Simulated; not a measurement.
# GeMn2, PBE: a self-consistent calculation at fixed positions

Program: an electronic-structure code (development build), plane waves with its own PAW datasets. The cell is a crystal's, with a point defect. It was generated, and needn't be a real material.

## Input

Lengths are in Å, energies in eV and positions fractional. Keys for the starting density, mixing and convergence are left out.

```yaml
crystal:
  lattice:
    - [3.725076, -0.030342, 0.016098]
    - [-0.030342, 3.69549, 0.034516]
    - [0.016098, 0.034516, 3.655302]
  atoms:
    - { symbol: Ge, position: [0.076076, 0.046065, 0.040912] }
    - { symbol: Mn, position: [0.910178, 0.456861, 0.442277] }
    - { symbol: Mn, position: [0.412485, 0.029296, 0.492689] }
kpoints:
  mp_grid: { grid: [5, 5, 5], shift: [0.5, 0.0, 0.0] }
magnetization:
  spin_polarized: false
scf:
  occupations: { method: fermi_dirac }
  lower_state_search: "off"
hamiltonian:
  pseudopotentials: { kind: paw }
  xc: pbe
basis:
  ecutwfc: 420
```

## Result

- Free energy: -12089.1342 eV per cell, -4029.7114 eV per atom (its zero depends on the PAW datasets)
- Energy extrapolated to zero smearing: -12089.0265 eV per cell
- Valence electrons: 44
- k-points at the start of the run: 63
- Spin: not polarised

Electrons near each atom are the smooth valence density's integral over a sphere (radii in Å: Ge 1.40, Mn 1.40). The spheres may overlap, only waves up to 11 Å⁻¹ are summed, and the values aren't ionic charges.

| Atom | Electrons |
|---|---|
| Ge 1 | 13.53 |
| Mn 2 | 14.55 |
| Mn 3 | 14.83 |

Long-wave Fourier components of the smooth valence density, as its integral over the cell times exp(-iG·r), in electrons:

| h k l | d, Å | Re | Im |
|---|---|---|---|
| 1 0 0 | 3.725 | 9.46 | -4.93 |
| 0 1 0 | 3.695 | 10.5 | -8.41 |
| 0 0 1 | 3.655 | -12.0 | -7.43 |
| 1 -1 0 | 2.645 | -7.39 | -10.8 |
| 0 1 1 | 2.623 | 5.72 | 2.35 |
| 1 0 1 | 2.620 | 8.65 | -8.21 |
| 1 1 0 | 2.602 | -8.67 | -16.6 |
| 1 0 -1 | 2.597 | 7.61 | 0.80 |
| 0 1 -1 | 2.574 | 8.95 | 1.12 |
| 1 -1 -1 | 2.150 | 21.8 | 5.04 |
| 1 1 1 | 2.139 | 14.1 | 4.06 |
| 1 -1 1 | 2.135 | 18.9 | 7.21 |
| 1 1 -1 | 2.100 | 21.1 | 2.30 |
| 2 0 0 | 1.862 | 10.0 | 6.83 |

This state isn't known to be the ground state.
